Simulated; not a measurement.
# B4Sc2, a composed functional: a self-consistent calculation at fixed positions

Program: an electronic-structure code (development build), plane waves with its own PAW datasets. The cell is a known structure type with other elements put in, at an estimated volume. It was generated, and needn't be a real material.

## Input

Lengths are in Å, energies in eV and positions fractional. Keys for the starting density, mixing and convergence are left out.

```yaml
crystal:
  lattice:
    - [3.156756, 0.0, 0.0]
    - [1.578378, -6.262791, 0.0]
    - [0.0, 0.0, -3.130106]
  atoms:
    - { symbol: B, position: [0.441, 0.118, 0.75] }
    - { symbol: B, position: [0.559, 0.882, 0.25] }
    - { symbol: Sc, position: [0.106, 0.788, 0.75] }
    - { symbol: Sc, position: [0.894, 0.212, 0.25] }
    - { symbol: B, position: [0.75, 0.5, 0.75] }
    - { symbol: B, position: [0.25, 0.5, 0.25] }
kpoints:
  mp_grid: { grid: [4, 2, 4], shift: [0, 0, 0] }
magnetization:
  spin_polarized: false
scf:
  occupations: { method: fermi_dirac }
hamiltonian:
  pseudopotentials: { kind: paw }
  xc:
    exchange: hjs_pbesol
    correlation: pbesol
    exx: { coeff: 0.179, omega: 0.229 }
basis:
  ecutwfc: 420
```

## Result

The hybrid ran on the mesh above. Its free energy and density were then corrected to a 6×3×6 mesh, by adding the change that a PBEsol run showed between the two meshes.

- Free energy: -4842.4484 eV per cell, -807.0747 eV per atom (its zero depends on the PAW datasets)
- Valence electrons: 34
- k-points at the start of the run: 18
- Spin: not polarised

Electrons near each atom are the smooth valence density's integral over a sphere (radii in Å: B 1.15, Sc 1.40). The spheres may overlap, only waves up to 11 Å⁻¹ are summed, and the values aren't ionic charges.

| Atom | Electrons |
|---|---|
| B 1 | 2.80 |
| B 2 | 2.80 |
| Sc 3 | 10.25 |
| Sc 4 | 10.25 |
| B 5 | 2.59 |
| B 6 | 2.59 |

Long-wave Fourier components of the smooth valence density, as its integral over the cell times exp(-iG·r), in electrons:

| h k l | d, Å | Re | Im |
|---|---|---|---|
| 0 1 0 | 6.263 | 3.23 | 0.00 |
| 0 2 0 | 3.131 | -8.74 | 0.00 |
| 1 0 0 | 3.061 | 7.60 | 0.00 |
| 1 1 0 | 3.061 | 7.60 | 0.00 |
| 0 1 1 | 2.800 | -9.90 | 0.00 |
| 0 1 -1 | 2.800 | 9.90 | 0.00 |
| 1 2 0 | 2.518 | -5.24 | 0.00 |
| 1 -1 0 | 2.518 | -5.24 | 0.00 |
| 0 2 1 | 2.214 | -2.89 | 0.00 |
| 0 2 -1 | 2.214 | 2.89 | 0.00 |
| 1 0 1 | 2.188 | 4.95 | 0.00 |
| 1 0 -1 | 2.188 | -4.95 | 0.00 |
| 1 1 1 | 2.188 | -4.94 | 0.00 |
| 1 1 -1 | 2.188 | 4.94 | 0.00 |

This state isn't known to be the ground state.
